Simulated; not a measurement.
# Ba2Pd2Na2H5Ag, PBEsol: a self-consistent calculation at fixed positions

Program: an electronic-structure code (development build), plane waves with its own PAW datasets. The cell is a crystal's, with a point defect. It was generated, and needn't be a real material.

## Input

Lengths are in Å, energies in eV and positions fractional. Keys for the starting density, mixing and convergence are left out.

```yaml
crystal:
  lattice:
    - [3.08547, 5.321233, 0.056048]
    - [-3.109356, 5.335024, 0.035763]
    - [0.020329, 0.053121, 6.19158]
  atoms:
    - { symbol: Ba, position: [0.678266, 0.644386, 0.24101] }
    - { symbol: Ba, position: [0.324473, 0.328999, 0.750318] }
    - { symbol: Pd, position: [0.343008, 0.344329, 0.253466] }
    - { symbol: Pd, position: [0.670183, 0.662648, 0.74696] }
    - { symbol: Na, position: [0.996276, 0.026119, 0.010256] }
    - { symbol: Na, position: [0.985494, 0.006035, 0.494796] }
    - { symbol: H, position: [0.154829, 0.16965, 0.240688] }
    - { symbol: H, position: [0.839226, 0.305128, 0.758716] }
    - { symbol: H, position: [0.689554, 0.165272, 0.266463] }
    - { symbol: H, position: [0.848708, 0.829043, 0.726963] }
    - { symbol: H, position: [0.151992, 0.673374, 0.256257] }
    - { symbol: Ag, position: [0.324819, 0.841576, 0.735124] }
kpoints:
  mp_grid: { grid: [4, 4, 3], shift: [0.5, 0.0, 0.0] }
magnetization:
  spin_polarized: false
scf:
  occupations: { method: fermi_dirac, width: 0.0435 }
  lower_state_search: "off"
hamiltonian:
  pseudopotentials: { kind: paw }
  xc: pbesol
basis:
  ecutwfc: 420
```

## Result

- Free energy: -36086.7085 eV per cell, -3007.2257 eV per atom (its zero depends on the PAW datasets)
- Energy extrapolated to zero smearing: -36086.7085 eV per cell
- Valence electrons: 98
- k-points at the start of the run: 24
- Spin: not polarised

Electrons near each atom are the smooth valence density's integral over a sphere (radii in Å: Ba 1.40, Pd 1.40, Na 1.40, H 0.66, Ag 1.40). The spheres may overlap, only waves up to 11 Å⁻¹ are summed, and the values aren't ionic charges.

| Atom | Electrons |
|---|---|
| Ba 1 | 7.36 |
| Ba 2 | 7.39 |
| Pd 3 | 17.31 |
| Pd 4 | 18.75 |
| Na 5 | 8.49 |
| Na 6 | 8.54 |
| H 7 | 0.60 |
| H 8 | 0.60 |
| H 9 | 0.62 |
| H 10 | 0.60 |
| H 11 | 0.62 |
| Ag 12 | 19.69 |

Long-wave Fourier components of the smooth valence density, as its integral over the cell times exp(-iG·r), in electrons:

| h k l | d, Å | Re | Im |
|---|---|---|---|
| 0 0 1 | 6.191 | -2.01 | 15.3 |
| 0 1 0 | 5.366 | 1.07 | 11.2 |
| 1 0 0 | 5.345 | -12.0 | -12.4 |
| 1 1 0 | 5.327 | 4.23 | -13.8 |
| 1 0 1 | 4.075 | -2.44 | -5.38 |
| 1 1 1 | 4.073 | 29.0 | 3.32 |
| 0 1 1 | 4.061 | -29.1 | 6.39 |
| 0 1 -1 | 4.049 | 27.4 | -10.4 |
| 1 0 -1 | 4.017 | 4.11 | 7.08 |
| 1 1 -1 | 4.004 | -30.2 | -4.96 |
| 1 -1 0 | 3.097 | 30.7 | -0.26 |
| 0 0 2 | 3.095 | -34.0 | -3.14 |
| 1 2 0 | 3.087 | 54.4 | -3.82 |
| 2 1 0 | 3.075 | 30.4 | -2.19 |

This state isn't known to be the ground state.
